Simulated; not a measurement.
# BaSnAg2Se4, r2SCAN: a self-consistent calculation at fixed positions

Program: an electronic-structure code (development build), plane waves with its own PAW datasets. The cell is strained, with displaced atoms. It was generated, and needn't be a real material.

## Input

Lengths are in Å, energies in eV and positions fractional. Keys for the starting density, mixing and convergence are left out.

```yaml
crystal:
  lattice:
    - [-3.412495, 3.5954, 3.999762]
    - [3.414652, -3.593809, 4.000173]
    - [3.415642, 3.596796, -3.998331]
  atoms:
    - { symbol: Ba, position: [0.031909, 0.009478, 0.028973] }
    - { symbol: Sn, position: [0.507505, 0.501949, 0.950603] }
    - { symbol: Ag, position: [0.691932, 0.201666, 0.493806] }
    - { symbol: Ag, position: [0.310149, 0.784581, 0.455478] }
    - { symbol: Se, position: [0.484676, 0.543324, 0.409671] }
    - { symbol: Se, position: [0.165858, 0.11905, 0.627765] }
    - { symbol: Se, position: [0.494228, 0.841774, 0.009526] }
    - { symbol: Se, position: [0.872527, 0.457259, 0.977178] }
kpoints:
  mp_grid: { grid: [4, 4, 4], shift: [0.0, 0.0, 0.0] }
magnetization:
  spin_polarized: false
scf:
  occupations: { method: cold, width: 0.0232 }
  lower_state_search: "off"
hamiltonian:
  pseudopotentials: { kind: paw }
  xc: r2scan
basis:
  ecutwfc: 500
```

## Result

- Free energy: -49125.3697 eV per cell, -6140.6712 eV per atom (its zero depends on the PAW datasets)
- Energy extrapolated to zero smearing: -49125.3697 eV per cell
- Valence electrons: 126
- k-points at the start of the run: 36
- Spin: not polarised

Electrons near each atom are the smooth valence density's integral over a sphere (radii in Å: Ba 1.40, Sn 1.40, Ag 1.40, Se 1.40). The spheres may overlap, only waves up to 11 Å⁻¹ are summed, and the values aren't ionic charges.

| Atom | Electrons |
|---|---|
| Ba 1 | 7.37 |
| Sn 2 | 12.95 |
| Ag 3 | 18.12 |
| Ag 4 | 18.56 |
| Se 5 | 15.60 |
| Se 6 | 15.38 |
| Se 7 | 15.64 |
| Se 8 | 15.35 |

Long-wave Fourier components of the smooth valence density, as the integral over the cell of the density times exp(-iG·r), in electrons:

| h k l | d, Å | Re | Im |
|---|---|---|---|
| 1 0 0 | 5.349 | -27.9 | -4.59 |
| 0 1 -1 | 5.347 | -27.9 | 5.01 |
| 0 1 0 | 5.196 | -5.27 | 2.36 |
| 1 0 -1 | 5.193 | 7.45 | 5.37 |
| 0 0 1 | 4.955 | -8.78 | 0.75 |
| 1 -1 0 | 4.951 | -8.47 | 5.57 |
| 1 1 -1 | 4.000 | -37.1 | -3.50 |
| 1 -1 1 | 3.596 | 12.8 | 7.86 |
| 1 -1 -1 | 3.415 | -1.45 | -7.03 |
| 1 1 0 | 3.113 | 30.1 | -33.0 |
| 0 2 -1 | 3.111 | 23.7 | 27.5 |
| 1 1 -2 | 3.111 | 27.5 | -40.5 |
| 2 0 -1 | 3.111 | 26.5 | 20.6 |
| 1 0 1 | 2.958 | 8.47 | 23.8 |

This state isn't known to be the ground state.
